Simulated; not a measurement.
# Ru6Bi2Ag2, r2SCAN0: a self-consistent calculation at fixed positions

Program: an electronic-structure code (development build), plane waves with its own PAW datasets. The cell is a known structure type with other elements put in, at an estimated volume. It was generated, and needn't be a real material.

## Input

Lengths are in Å, energies in eV and positions fractional. Keys for the starting density, mixing and convergence are left out.

```yaml
crystal:
  lattice:
    - [6.094697, 0.0, 0.0]
    - [-3.047349, 5.278164, 0.0]
    - [0.0, -3.518772, 5.804786]
  atoms:
    - { symbol: Ru, position: [0.5375, 0.479, 0.7815] }
    - { symbol: Ru, position: [0.3025, 0.84, 0.7815] }
    - { symbol: Ru, position: [0.9415, 0.244, 0.7815] }
    - { symbol: Ru, position: [0.4625, 0.521, 0.2185] }
    - { symbol: Ru, position: [0.6975, 0.16, 0.2185] }
    - { symbol: Ru, position: [0.0585, 0.756, 0.2185] }
    - { symbol: Bi, position: [0.3404, 0.6808, 0.0212] }
    - { symbol: Bi, position: [0.6596, 0.3192, 0.9788] }
    - { symbol: Ag, position: [0.1312, 0.2624, 0.3936] }
    - { symbol: Ag, position: [0.8688, 0.7376, 0.6064] }
kpoints:
  mp_grid: { grid: [2, 3, 2], shift: [0, 0, 0] }
magnetization:
  spin_polarized: false
scf:
  occupations: { method: fermi_dirac, width: 0.03 }
hamiltonian:
  pseudopotentials: { kind: paw }
  xc: r2scan0
basis:
  ecutwfc: 500
```

## Result

The hybrid ran on the mesh above. Its free energy and density were then corrected to a 4×4×3 mesh, by adding the change that an r2SCAN run showed between the two meshes.

- Free energy: -75331.0003 eV per cell, -7533.1000 eV per atom (its zero depends on the PAW datasets)
- Valence electrons: 164
- k-points at the start of the run: 8
- Spin: not polarised

Electrons near each atom are the smooth valence density's integral over a sphere (radii in Å: Ru 1.40, Bi 1.40, Ag 1.40). The spheres may overlap, only waves up to 11 Å⁻¹ are summed, and the values aren't ionic charges.

| Atom | Electrons |
|---|---|
| Ru 1 | 15.53 |
| Ru 2 | 15.54 |
| Ru 3 | 15.53 |
| Ru 4 | 15.53 |
| Ru 5 | 15.54 |
| Ru 6 | 15.53 |
| Bi 7 | 14.47 |
| Bi 8 | 14.47 |
| Ag 9 | 18.27 |
| Ag 10 | 18.27 |

Long-wave Fourier components of the smooth valence density, as its integral over the cell times exp(-iG·r), in electrons:

| h k l | d, Å | Re | Im |
|---|---|---|---|
| 0 0 1 | 5.805 | 14.4 | 0.00 |
| 0 1 -1 | 5.051 | -0.11 | 0.00 |
| 1 0 0 | 5.051 | -0.14 | 0.00 |
| 1 -1 0 | 5.051 | -0.13 | 0.00 |
| 0 1 0 | 4.514 | -22.3 | 0.00 |
| 1 0 -1 | 4.514 | -22.3 | 0.00 |
| 1 -1 1 | 4.514 | -22.3 | 0.00 |
| 1 0 1 | 3.358 | -32.3 | 0.00 |
| 0 1 -2 | 3.358 | -32.3 | 0.00 |
| 1 -1 -1 | 3.358 | -32.3 | 0.00 |
| 1 -2 1 | 3.047 | 14.7 | 0.00 |
| 2 -1 0 | 3.047 | 14.7 | 0.00 |
| 1 1 -1 | 3.047 | 14.7 | 0.00 |
| 0 1 1 | 2.907 | -14.6 | 0.00 |

This state isn't known to be the ground state.
